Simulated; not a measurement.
# Te8Cu4Cl3, r2SCAN: a self-consistent calculation at fixed positions

Program: an electronic-structure code (development build), plane waves with its own PAW datasets. The cell is a crystal's, with a point defect. It was generated, and needn't be a real material.

## Input

Lengths are in Å, energies in eV and positions fractional. Keys for the starting density, mixing and convergence are left out.

```yaml
crystal:
  lattice:
    - [8.075909, -0.013168, 0.010022]
    - [-0.007918, 4.852547, -0.005944]
    - [-2.52734, -0.008888, 10.638655]
  atoms:
    - { symbol: Te, position: [0.934864, 0.285112, 0.356123] }
    - { symbol: Te, position: [0.554988, 0.75227, 0.142245] }
    - { symbol: Te, position: [0.055733, 0.725151, 0.646747] }
    - { symbol: Te, position: [0.438078, 0.222972, 0.867403] }
    - { symbol: Cu, position: [0.087358, 0.662021, 0.256902] }
    - { symbol: Cu, position: [0.418131, 0.136616, 0.251309] }
    - { symbol: Cu, position: [0.912238, 0.336501, 0.753455] }
    - { symbol: Cu, position: [0.583495, 0.868219, 0.746594] }
    - { symbol: Te, position: [0.623911, 0.501936, 0.358698] }
    - { symbol: Te, position: [0.882721, 0.995646, 0.13348] }
    - { symbol: Te, position: [0.356173, 0.49621, 0.640802] }
    - { symbol: Te, position: [0.126923, 0.996161, 0.868622] }
    - { symbol: Cl, position: [0.207147, 0.388811, 0.119219] }
    - { symbol: Cl, position: [0.280144, 0.892777, 0.387972] }
    - { symbol: Cl, position: [0.717253, 0.096179, 0.618139] }
kpoints:
  mp_grid: { grid: [3, 4, 2], shift: [0.0, 0.5, 0.5] }
magnetization:
  spin_polarized: false
scf:
  occupations: { method: fermi_dirac, width: 0.1028 }
  lower_state_search: "off"
hamiltonian:
  pseudopotentials: { kind: paw }
  xc: r2scan
basis:
  ecutwfc: 500
```

## Result

- Free energy: -85736.0933 eV per cell, -5715.7396 eV per atom (its zero depends on the PAW datasets)
- Energy extrapolated to zero smearing: -85736.0213 eV per cell
- Valence electrons: 225
- k-points at the start of the run: 12
- Spin: not polarised

Electrons near each atom are the smooth valence density's integral over a sphere (radii in Å: Te 1.40, Cu 1.40, Cl 1.28). The spheres may overlap, only waves up to 11 Å⁻¹ are summed, and the values aren't ionic charges.

| Atom | Electrons |
|---|---|
| Te 1 | 14.11 |
| Te 2 | 14.12 |
| Te 3 | 14.13 |
| Te 4 | 14.12 |
| Cu 5 | 18.76 |
| Cu 6 | 18.59 |
| Cu 7 | 18.51 |
| Cu 8 | 18.41 |
| Te 9 | 14.16 |
| Te 10 | 14.09 |
| Te 11 | 14.09 |
| Te 12 | 14.15 |
| Cl 13 | 6.27 |
| Cl 14 | 6.31 |
| Cl 15 | 6.30 |

Long-wave Fourier components of the smooth valence density, as its integral over the cell times exp(-iG·r), in electrons:

| h k l | d, Å | Re | Im |
|---|---|---|---|
| 0 0 1 | 10.642 | -3.63 | -4.98 |
| 1 0 0 | 7.859 | 0.08 | -7.62 |
| 1 0 -1 | 7.157 | -2.95 | -5.07 |
| 1 0 1 | 5.724 | -6.64 | -3.93 |
| 0 0 2 | 5.321 | -85.4 | -3.52 |
| 1 0 -2 | 4.968 | -5.38 | -0.56 |
| 0 1 0 | 4.853 | 7.06 | -2.80 |
| 0 1 -1 | 4.419 | 21.3 | -8.98 |
| 0 1 1 | 4.411 | 31.7 | 1.66 |
| 1 -1 0 | 4.136 | -14.6 | 3.51 |
| 1 1 0 | 4.122 | -4.63 | 3.54 |
| 1 -1 -1 | 4.020 | 37.0 | 5.01 |
| 1 1 -1 | 4.013 | -16.8 | 0.05 |
| 1 0 2 | 4.000 | 4.52 | -2.01 |

This state isn't known to be the ground state.
